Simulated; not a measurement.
# Dy2P2O8, PBE: a self-consistent calculation at fixed positions

Program: an electronic-structure code (development build), plane waves with its own PAW datasets. The cell is disordered. It was generated, and needn't be a real material.

## Input

Lengths are in Å, energies in eV and positions fractional. Keys for the starting density, mixing and convergence are left out.

```yaml
crystal:
  lattice:
    - [5.377932, -0.393287, -0.02325]
    - [0.34991, 5.466029, 0.27506]
    - [0.659691, 0.225963, 5.127483]
  atoms:
    - { symbol: Dy, position: [0.989812, 0.04103, 0.500308] }
    - { symbol: Dy, position: [0.505804, 0.176466, 0.028577] }
    - { symbol: P, position: [0.605755, 0.414229, 0.493289] }
    - { symbol: P, position: [0.304115, 0.668968, 0.043479] }
    - { symbol: O, position: [0.730197, 0.740543, 0.258988] }
    - { symbol: O, position: [0.598649, 0.792652, 0.761975] }
    - { symbol: O, position: [0.984999, 0.52613, 0.42216] }
    - { symbol: O, position: [0.021255, 0.922159, 0.013675] }
    - { symbol: O, position: [0.494665, 0.035606, 0.535332] }
    - { symbol: O, position: [0.845472, 0.663034, 0.935934] }
    - { symbol: O, position: [0.094244, 0.524838, 0.738879] }
    - { symbol: O, position: [0.34762, 0.723156, 0.577565] }
kpoints:
  mp_grid: { grid: [4, 4, 4], shift: [0.0, 0.0, 0.5] }
magnetization:
  spin_polarized: false
scf:
  occupations: { method: fermi_dirac }
  lower_state_search: "off"
hamiltonian:
  pseudopotentials: { kind: paw }
  xc: pbe
basis:
  ecutwfc: 420
```

## Result

- Free energy: -27233.3704 eV per cell, -2269.4475 eV per atom (its zero depends on the PAW datasets)
- Energy extrapolated to zero smearing: -27232.5566 eV per cell
- Valence electrons: 98
- k-points at the start of the run: 32
- Spin: not polarised

Electrons near each atom are the smooth valence density's integral over a sphere (radii in Å: Dy 1.40, P 1.39, O 0.95). The spheres may overlap, only waves up to 11 Å⁻¹ are summed, and the values aren't ionic charges.

| Atom | Electrons |
|---|---|
| Dy 1 | 17.75 |
| Dy 2 | 17.83 |
| P 3 | 4.40 |
| P 4 | 4.21 |
| O 5 | 5.43 |
| O 6 | 5.48 |
| O 7 | 5.43 |
| O 8 | 5.49 |
| O 9 | 5.52 |
| O 10 | 5.35 |
| O 11 | 5.39 |
| O 12 | 5.43 |

Long-wave Fourier components of the smooth valence density, as its integral over the cell times exp(-iG·r), in electrons:

| h k l | d, Å | Re | Im |
|---|---|---|---|
| 0 1 0 | 5.455 | 15.8 | 5.63 |
| 1 0 0 | 5.352 | 0.65 | 5.71 |
| 0 0 1 | 5.110 | -5.19 | 4.03 |
| 1 0 1 | 3.942 | -13.4 | 1.71 |
| 0 1 1 | 3.938 | -9.33 | -5.82 |
| 1 -1 0 | 3.862 | 1.33 | -8.26 |
| 1 1 0 | 3.780 | -4.49 | 11.0 |
| 0 1 -1 | 3.551 | 1.28 | -1.24 |
| 1 0 -1 | 3.491 | -21.7 | 2.76 |
| 1 1 1 | 3.296 | -11.4 | 16.1 |
| 1 -1 1 | 3.103 | -11.6 | -24.4 |
| 1 -1 -1 | 3.060 | 3.89 | -13.6 |
| 1 1 -1 | 2.833 | -14.1 | 16.1 |
| 0 2 0 | 2.727 | 3.83 | -19.1 |

This state isn't known to be the ground state.
